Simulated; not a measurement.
# F6KVCs2, HSE06: a self-consistent calculation at fixed positions

Program: an electronic-structure code (development build), plane waves with its own PAW datasets. The cell is strained, with displaced atoms. It was generated, and needn't be a real material.

## Input

Lengths are in Å, energies in eV and positions fractional. Keys for the starting density, mixing and convergence are left out.

```yaml
crystal:
  lattice:
    - [0.028798, 4.449854, 4.491612]
    - [4.563409, 0.050955, 4.469455]
    - [4.616898, 4.481186, -0.002534]
  atoms:
    - { symbol: F, position: [0.788748, 0.199892, 0.245717] }
    - { symbol: F, position: [0.194265, 0.827678, 0.204297] }
    - { symbol: F, position: [0.230562, 0.777938, 0.80366] }
    - { symbol: F, position: [0.78647, 0.222281, 0.79173] }
    - { symbol: F, position: [0.240085, 0.212723, 0.759258] }
    - { symbol: F, position: [0.783827, 0.772918, 0.238598] }
    - { symbol: K, position: [0.517362, 0.521685, 0.46674] }
    - { symbol: V, position: [0.999789, 0.987056, 0.011445] }
    - { symbol: Cs, position: [0.256842, 0.255395, 0.245299] }
    - { symbol: Cs, position: [0.748997, 0.769236, 0.755373] }
kpoints:
  mp_grid: { grid: [2, 2, 2], shift: [0, 0, 0] }
magnetization:
  spin_polarized: false
scf:
  occupations: { method: fermi_dirac }
hamiltonian:
  pseudopotentials: { kind: paw }
  xc: hse06
basis:
  ecutwfc: 420
```

## Result

The hybrid ran on the mesh above. Its free energy and density were then corrected to a 4×4×4 mesh, by adding the change that a PBE run showed between the two meshes.

- Free energy: -20661.7003 eV per cell, -2066.1700 eV per atom (its zero depends on the PAW datasets)
- Valence electrons: 82
- k-points at the start of the run: 8
- Spin: not polarised

Electrons near each atom are the smooth valence density's integral over a sphere (radii in Å: F 0.96, K 1.40, V 1.40, Cs 1.40). The spheres may overlap, only waves up to 11 Å⁻¹ are summed, and the values aren't ionic charges.

| Atom | Electrons |
|---|---|
| F 1 | 6.75 |
| F 2 | 6.82 |
| F 3 | 6.77 |
| F 4 | 6.76 |
| F 5 | 6.73 |
| F 6 | 6.78 |
| K 7 | 7.91 |
| V 8 | 13.25 |
| Cs 9 | 6.70 |
| Cs 10 | 6.70 |

Long-wave Fourier components of the smooth valence density, as its integral over the cell times exp(-iG·r), in electrons:

| h k l | d, Å | Re | Im |
|---|---|---|---|
| 0 0 1 | 5.227 | 10.9 | -2.49 |
| 1 1 1 | 5.224 | 12.6 | -0.41 |
| 1 0 0 | 5.179 | 11.3 | 0.76 |
| 0 1 0 | 5.145 | 14.0 | 1.31 |
| 0 1 1 | 4.575 | 19.9 | 1.26 |
| 1 1 0 | 4.482 | 19.3 | -0.53 |
| 1 0 1 | 4.439 | 20.9 | -4.26 |
| 1 1 2 | 3.216 | 12.0 | 3.36 |
| 1 0 -1 | 3.210 | 9.87 | -0.71 |
| 1 2 1 | 3.193 | 10.9 | -3.49 |
| 2 1 1 | 3.161 | 11.2 | -2.53 |
| 1 -1 0 | 3.157 | 12.3 | -2.15 |
| 0 1 -1 | 3.147 | 10.8 | 2.71 |
| 0 1 2 | 2.763 | -1.62 | -0.61 |

This state isn't known to be the ground state.
